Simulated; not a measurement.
# O3CrCe, HSE06: a self-consistent calculation at fixed positions

Program: an electronic-structure code (development build), plane waves with its own PAW datasets. The cell is strained, with displaced atoms. It was generated, and needn't be a real material.

## Input

Lengths are in Å, energies in eV and positions fractional. Keys for the starting density, mixing and convergence are left out.

```yaml
crystal:
  lattice:
    - [3.88182, 0.00946, 0.005727]
    - [0.00946, 3.86625, -0.015884]
    - [0.005727, -0.015884, 3.86234]
  atoms:
    - { symbol: O, position: [0.555417, 0.530925, 0.975821] }
    - { symbol: O, position: [0.948468, 0.512113, 0.518008] }
    - { symbol: O, position: [0.4893, 0.051042, 0.457521] }
    - { symbol: Cr, position: [0.560008, 0.540742, 0.436126], spin: 3.0 }
    - { symbol: Ce, position: [0.029301, 0.987458, 0.050261], spin: 1.0 }
kpoints:
  mp_grid: { grid: [5, 5, 5], shift: [0, 0, 0] }
magnetization:
  spin_polarized: true
scf:
  occupations: { method: fermi_dirac }
hamiltonian:
  pseudopotentials: { kind: paw }
  xc: hse06
basis:
  ecutwfc: 420
```

## Result

- Free energy: -11661.6610 eV per cell, -2332.3322 eV per atom (its zero depends on the PAW datasets)
- Energy extrapolated to zero smearing: -11661.6610 eV per cell
- Valence electrons: 44
- k-points at the start of the run: 63
- Spin: collinear
- Total spin moment of the cell: about 4.0 μB

Electrons near each atom are the smooth valence density's integral over a sphere (radii in Å: O 0.95, Cr 1.40, Ce 1.40). The spheres may overlap, only waves up to 11 Å⁻¹ are summed, and the values aren't ionic charges. The spin moments are the program's own, from other spheres that don't overlap.

| Atom | Electrons | Spin moment, μB |
|---|---|---|
| O 1 | 5.82 | 0.04 |
| O 2 | 6.00 | 0.05 |
| O 3 | 5.79 | 0.01 |
| Cr 4 | 15.75 | 1.83 |
| Ce 5 | 9.22 | 0.98 |

Long-wave Fourier components of the smooth valence density, as its integral over the cell times exp(-iG·r), in electrons:

| h k l | d, Å | Re | Im |
|---|---|---|---|
| 1 0 0 | 3.882 | -8.73 | 5.81 |
| 0 1 0 | 3.866 | -9.19 | 2.99 |
| 0 0 1 | 3.862 | -8.67 | -6.21 |
| 1 1 0 | 2.746 | 6.31 | -7.82 |
| 0 1 -1 | 2.744 | 7.23 | 0.14 |
| 1 0 1 | 2.742 | 7.85 | -0.29 |
| 1 0 -1 | 2.734 | 6.60 | -6.24 |
| 1 -1 0 | 2.733 | 8.76 | -6.02 |
| 0 1 1 | 2.721 | 8.06 | -0.02 |
| 1 1 -1 | 2.242 | 7.69 | 4.16 |
| 1 -1 1 | 2.239 | 4.55 | -0.23 |
| 1 1 1 | 2.234 | 5.16 | -0.05 |
| 1 -1 -1 | 2.222 | 5.80 | 4.96 |
| 2 0 0 | 1.941 | 13.4 | -4.52 |

This state isn't known to be the ground state. A hybrid can settle in a wrong state on a partly filled d or f shell, so these values are doubtful.
